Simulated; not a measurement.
# FeTm6Bi2, r2SCAN: a self-consistent calculation at fixed positions

Program: an electronic-structure code (development build), plane waves with its own PAW datasets. The cell is a crystal's, with a point defect. It was generated, and needn't be a real material.

## Input

Lengths are in Å, energies in eV and positions fractional. Keys for the starting density, mixing and convergence are left out.

```yaml
crystal:
  lattice:
    - [8.241244, -0.103698, 0.180624]
    - [-4.210428, 7.177355, -0.100512]
    - [0.091488, -0.005966, 4.125765]
  atoms:
    - { symbol: Fe, position: [0.990346, 0.984697, 0.505939] }
    - { symbol: Tm, position: [0.235558, 0.988188, 0.000582] }
    - { symbol: Bi, position: [0.762416, 0.75608, 0.992381] }
    - { symbol: Tm, position: [0.995974, 0.221655, 0.023359] }
    - { symbol: Tm, position: [0.597891, 0.003065, 0.509983] }
    - { symbol: Tm, position: [0.396422, 0.395281, 0.49209] }
    - { symbol: Tm, position: [0.984372, 0.589842, 0.487544] }
    - { symbol: Tm, position: [0.325887, 0.655375, 0.013196] }
    - { symbol: Bi, position: [0.659312, 0.323553, 0.008317] }
kpoints:
  mp_grid: { grid: [3, 3, 5], shift: [0.0, 0.5, 0.0] }
magnetization:
  spin_polarized: false
scf:
  occupations: { method: fermi_dirac }
  lower_state_search: standard
hamiltonian:
  pseudopotentials: { kind: paw }
  xc: r2scan
basis:
  ecutwfc: 500
```

## Result

- Free energy: -106840.5713 eV per cell, -11871.1746 eV per atom (its zero depends on the PAW datasets)
- Energy extrapolated to zero smearing: -106839.6391 eV per cell
- Valence electrons: 184
- k-points at the start of the run: 23
- Spin: not polarised

Electrons near each atom are the smooth valence density's integral over a sphere (radii in Å: Fe 1.40, Tm 1.40, Bi 1.40). The spheres may overlap, only waves up to 11 Å⁻¹ are summed, and the values aren't ionic charges.

| Atom | Electrons |
|---|---|
| Fe 1 | 15.55 |
| Tm 2 | 20.91 |
| Bi 3 | 12.97 |
| Tm 4 | 20.92 |
| Tm 5 | 20.87 |
| Tm 6 | 20.86 |
| Tm 7 | 20.87 |
| Tm 8 | 21.01 |
| Bi 9 | 13.12 |

Long-wave Fourier components of the smooth valence density, as its integral over the cell times exp(-iG·r), in electrons:

| h k l | d, Å | Re | Im |
|---|---|---|---|
| 1 -1 0 | 7.207 | 1.87 | 4.61 |
| 0 1 0 | 7.124 | 9.16 | -1.00 |
| 1 0 0 | 7.052 | 9.26 | -12.7 |
| 1 -2 0 | 4.159 | -0.07 | 11.5 |
| 0 0 1 | 4.123 | 7.40 | -5.02 |
| 2 -1 0 | 4.117 | 6.08 | -13.1 |
| 1 1 0 | 4.070 | 11.7 | 7.22 |
| 1 -1 1 | 3.641 | -0.90 | 8.49 |
| 1 0 1 | 3.618 | 2.05 | -19.2 |
| 2 -2 0 | 3.604 | 2.33 | -2.66 |
| 0 1 -1 | 3.571 | 7.18 | -3.79 |
| 0 1 1 | 3.565 | 3.17 | 4.00 |
| 0 2 0 | 3.562 | 20.7 | -8.39 |
| 2 0 0 | 3.526 | 16.7 | 9.81 |

This state isn't known to be the ground state.
